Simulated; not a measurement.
# AuTmSn, PBE: a self-consistent calculation at fixed positions

Program: an electronic-structure code (development build), plane waves with its own PAW datasets. The cell is strained, with displaced atoms. It was generated, and needn't be a real material.

## Input

Lengths are in Å, energies in eV and positions fractional. Keys for the starting density, mixing and convergence are left out.

```yaml
crystal:
  lattice:
    - [-0.088194, 3.232999, 3.303954]
    - [3.091461, -0.060566, 3.276325]
    - [3.270321, 3.384232, -0.239426]
  atoms:
    - { symbol: Au, position: [0.289326, 0.245368, 0.232623] }
    - { symbol: Tm, position: [0.470799, 0.502437, 0.489055] }
    - { symbol: Sn, position: [0.973151, 0.986551, 0.036383] }
kpoints:
  mp_grid: { grid: [5, 5, 5], shift: [0.5, 0.0, 0.5] }
magnetization:
  spin_polarized: false
scf:
  occupations: { method: fermi_dirac }
  lower_state_search: "off"
hamiltonian:
  pseudopotentials: { kind: paw }
  xc: pbe
basis:
  ecutwfc: 420
```

## Result

- Free energy: -32086.4243 eV per cell, -10695.4748 eV per atom (its zero depends on the PAW datasets)
- Energy extrapolated to zero smearing: -32086.2149 eV per cell
- Valence electrons: 56
- k-points at the start of the run: 63
- Spin: not polarised

Electrons near each atom are the smooth valence density's integral over a sphere (radii in Å: Au 1.40, Tm 1.40, Sn 1.40). The spheres may overlap, only waves up to 11 Å⁻¹ are summed, and the values aren't ionic charges.

| Atom | Electrons |
|---|---|
| Au 1 | 18.12 |
| Tm 2 | 21.00 |
| Sn 3 | 12.37 |

Long-wave Fourier components of the smooth valence density, as its integral over the cell times exp(-iG·r), in electrons:

| h k l | d, Å | Re | Im |
|---|---|---|---|
| 0 0 1 | 4.052 | -6.73 | -17.9 |
| 1 0 0 | 3.820 | -11.3 | -15.2 |
| 0 1 0 | 3.769 | -7.59 | -12.8 |
| 1 1 1 | 3.688 | -5.93 | 9.70 |
| 1 1 0 | 3.397 | 12.7 | 7.86 |
| 1 0 1 | 3.333 | 12.4 | 5.42 |
| 0 1 1 | 3.217 | 12.6 | -2.04 |
| 0 1 -1 | 2.455 | 29.5 | 0.14 |
| 1 0 -1 | 2.434 | 28.5 | 0.86 |
| 1 1 2 | 2.343 | 27.8 | 2.71 |
| 2 1 1 | 2.310 | 26.3 | 3.52 |
| 1 -1 0 | 2.287 | 27.3 | 0.75 |
| 1 2 1 | 2.248 | 27.0 | 2.81 |
| 1 1 -1 | 2.124 | -9.83 | -5.85 |

This state isn't known to be the ground state.
